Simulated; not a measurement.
# CH4, LC-ωPBE: a self-consistent calculation at fixed positions

Program: an electronic-structure code (development build), plane waves with its own PAW datasets. The system is an isolated atom, molecule or cluster in a periodic box.

## Input

Lengths are in Å, energies in eV and positions fractional. Keys for the starting density, mixing and convergence are left out.

```yaml
crystal:
  lattice:
    - [8.602582, 0.0, 0.0]
    - [0.0, 8.65219, 0.0]
    - [0.0, 0.0, 8.753711]
  atoms:
    - { symbol: C, position: [0.472786538, 0.515462224, 0.52474689] }
    - { symbol: H, position: [0.58729947, 0.550222049, 0.565728645] }
    - { symbol: H, position: [0.438631812, 0.410334256, 0.536511178] }
    - { symbol: H, position: [0.41270053, 0.589665744, 0.594424576] }
    - { symbol: H, position: [0.461236072, 0.55976633, 0.405575424] }
kpoints:
  mp_grid: { grid: [1, 1, 1], shift: [0, 0, 0] }
magnetization:
  spin_polarized: false
scf:
  occupations: { method: fermi_dirac }
hamiltonian:
  pseudopotentials: { kind: paw }
  xc: lc_wpbe
basis:
  ecutwfc: 420
```

## Result

- Free energy: -316.3414 eV per cell, -63.2683 eV per atom (its zero depends on the PAW datasets)
- Valence electrons: 8
- k-points at the start of the run: 1
- Spin: not polarised

Electrons near each atom are the smooth valence density's integral over a sphere (radii in Å: C 1.06, H 0.66). The spheres may overlap, only waves up to 11 Å⁻¹ are summed, and the values aren't ionic charges.

| Atom | Electrons |
|---|---|
| C 1 | 4.80 |
| H 2 | 0.87 |
| H 3 | 1.05 |
| H 4 | 0.96 |
| H 5 | 0.84 |

Long-wave Fourier components of the smooth valence density, as its integral over the cell times exp(-iG·r), in electrons:

| h k l | d, Å | Re | Im |
|---|---|---|---|
| 0 0 1 | 8.754 | -7.11 | 1.17 |
| 0 1 0 | 8.652 | -7.16 | 0.99 |
| 1 0 0 | 8.603 | -7.12 | -1.22 |
| 0 1 1 | 6.154 | 6.24 | -1.82 |
| 0 1 -1 | 6.154 | 6.51 | 0.22 |
| 1 0 1 | 6.136 | 6.47 | 0.09 |
| 1 0 -1 | 6.136 | 6.21 | 2.04 |
| 1 1 0 | 6.100 | 6.47 | 0.19 |
| 1 -1 0 | 6.100 | 6.30 | 1.89 |
| 1 1 1 | 5.005 | -5.76 | 0.65 |
| 1 1 -1 | 5.005 | -5.75 | -1.10 |
| 1 -1 1 | 5.005 | -5.84 | -0.76 |
| 1 -1 -1 | 5.005 | -5.47 | -2.45 |
| 0 0 2 | 4.377 | 4.96 | -1.90 |

This state isn't known to be the ground state.
